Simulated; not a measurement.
# O4Zr2, PBE: a self-consistent calculation at fixed positions

Program: an electronic-structure code (development build), plane waves with its own PAW datasets. The cell is strained, with displaced atoms. It was generated, and needn't be a real material.

## Input

Lengths are in Å, energies in eV and positions fractional. Keys for the starting density, mixing and convergence are left out.

```yaml
crystal:
  lattice:
    - [3.59918, -0.075682, -0.013238]
    - [-0.075682, 3.540464, 0.001124]
    - [-0.019088, 0.00162, 5.193347]
  atoms:
    - { symbol: O, position: [0.270349, 0.24673, 0.462717] }
    - { symbol: O, position: [0.242561, 0.236541, 0.955751] }
    - { symbol: O, position: [0.766661, 0.718852, 0.583253] }
    - { symbol: O, position: [0.762093, 0.753663, 0.026437] }
    - { symbol: Zr, position: [0.696175, 0.293746, 0.258161] }
    - { symbol: Zr, position: [0.236372, 0.736674, 0.772837] }
kpoints:
  mp_grid: { grid: [5, 5, 4], shift: [0.0, 0.0, 0.0] }
magnetization:
  spin_polarized: false
scf:
  occupations: { method: fermi_dirac }
  lower_state_search: "off"
hamiltonian:
  pseudopotentials: { kind: paw }
  xc: pbe
basis:
  ecutwfc: 420
```

## Result

- Free energy: -10646.6780 eV per cell, -1774.4463 eV per atom (its zero depends on the PAW datasets)
- Energy extrapolated to zero smearing: -10646.6780 eV per cell
- Valence electrons: 48
- k-points at the start of the run: 51
- Spin: not polarised

Electrons near each atom are the smooth valence density's integral over a sphere (radii in Å: O 0.95, Zr 1.40). The spheres may overlap, only waves up to 11 Å⁻¹ are summed, and the values aren't ionic charges.

| Atom | Electrons |
|---|---|
| O 1 | 5.83 |
| O 2 | 5.86 |
| O 3 | 5.83 |
| O 4 | 5.82 |
| Zr 5 | 10.44 |
| Zr 6 | 10.63 |

Long-wave Fourier components of the smooth valence density, as its integral over the cell times exp(-iG·r), in electrons:

| h k l | d, Å | Re | Im |
|---|---|---|---|
| 0 0 1 | 5.193 | 1.42 | 2.04 |
| 1 0 0 | 3.597 | -1.23 | -0.35 |
| 0 1 0 | 3.538 | -2.81 | 0.16 |
| 1 0 -1 | 2.967 | -9.04 | -3.32 |
| 1 0 1 | 2.947 | 10.7 | 2.20 |
| 0 1 1 | 2.925 | -11.3 | 2.44 |
| 0 1 -1 | 2.923 | 13.5 | 1.06 |
| 0 0 2 | 2.597 | 3.43 | 1.04 |
| 1 -1 0 | 2.578 | 7.26 | -5.07 |
| 1 1 0 | 2.470 | -6.52 | 1.02 |
| 1 -1 -1 | 2.314 | 2.15 | 0.73 |
| 1 -1 1 | 2.304 | -1.82 | 1.84 |
| 1 1 -1 | 2.235 | -0.05 | 1.20 |
| 1 1 1 | 2.227 | 0.00 | -1.52 |

This state isn't known to be the ground state.
